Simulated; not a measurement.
# Ge4F8, r2SCAN: a self-consistent calculation at fixed positions

Program: an electronic-structure code (development build), plane waves with its own PAW datasets. The cell is a known structure type with other elements put in, then strained and with its atoms displaced. It was generated, and needn't be a real material.

## Input

Lengths are in Å, energies in eV and positions fractional. Keys for the starting density, mixing and convergence are left out.

```yaml
crystal:
  lattice:
    - [7.102371, -0.000307, -0.001233]
    - [-0.000259, 5.979098, 0.000923]
    - [-0.000628, 0.000559, 3.619078]
  atoms:
    - { symbol: Ge, position: [0.150364, 0.177826, 0.242197] }
    - { symbol: Ge, position: [0.936106, 0.74824, 0.767919] }
    - { symbol: Ge, position: [0.595324, 0.256396, 0.85929] }
    - { symbol: Ge, position: [0.410432, 0.7586, 0.189248] }
    - { symbol: F, position: [0.064242, 0.853034, 0.158808] }
    - { symbol: F, position: [0.881862, 0.12199, 0.744667] }
    - { symbol: F, position: [0.570517, 0.617965, 0.784987] }
    - { symbol: F, position: [0.47491, 0.285879, 0.229495] }
    - { symbol: F, position: [0.780251, 0.431714, 0.299231] }
    - { symbol: F, position: [0.175482, 0.561273, 0.794281] }
    - { symbol: F, position: [0.381603, 0.054266, 0.698183] }
    - { symbol: F, position: [0.676397, 0.961364, 0.358826] }
kpoints:
  mp_grid: { grid: [3, 3, 5], shift: [0.5, 0.5, 0.5] }
magnetization:
  spin_polarized: false
scf:
  occupations: { method: fermi_dirac }
  lower_state_search: "off"
hamiltonian:
  pseudopotentials: { kind: paw }
  xc: r2scan
basis:
  ecutwfc: 500
```

## Result

- Free energy: -23684.6138 eV per cell, -1973.7178 eV per atom (its zero depends on the PAW datasets)
- Energy extrapolated to zero smearing: -23684.6004 eV per cell
- Valence electrons: 112
- k-points at the start of the run: 23
- Spin: not polarised

Electrons near each atom are the smooth valence density's integral over a sphere (radii in Å: Ge 1.40, F 0.96). The spheres may overlap, only waves up to 11 Å⁻¹ are summed, and the values aren't ionic charges.

| Atom | Electrons |
|---|---|
| Ge 1 | 12.26 |
| Ge 2 | 12.92 |
| Ge 3 | 13.90 |
| Ge 4 | 12.34 |
| F 5 | 6.83 |
| F 6 | 6.67 |
| F 7 | 6.72 |
| F 8 | 6.94 |
| F 9 | 6.67 |
| F 10 | 6.71 |
| F 11 | 6.72 |
| F 12 | 6.68 |

Long-wave Fourier components of the smooth valence density, as its integral over the cell times exp(-iG·r), in electrons:

| h k l | d, Å | Re | Im |
|---|---|---|---|
| 1 0 0 | 7.102 | -7.31 | 1.23 |
| 0 1 0 | 5.979 | 8.19 | -1.06 |
| 1 -1 0 | 4.574 | 0.25 | -13.1 |
| 1 1 0 | 4.574 | 8.01 | 5.51 |
| 0 0 1 | 3.619 | 11.1 | 0.39 |
| 2 0 0 | 3.551 | 13.6 | -5.11 |
| 1 0 -1 | 3.225 | 9.41 | -9.03 |
| 1 0 1 | 3.224 | -14.9 | 0.02 |
| 0 1 1 | 3.096 | -8.87 | -4.33 |
| 0 1 -1 | 3.096 | 0.44 | 7.79 |
| 2 -1 0 | 3.053 | 18.3 | -5.54 |
| 2 1 0 | 3.053 | -13.3 | 14.0 |
| 0 2 0 | 2.990 | -23.4 | -9.74 |
| 1 -1 -1 | 2.839 | -8.87 | -1.28 |

This state isn't known to be the ground state.
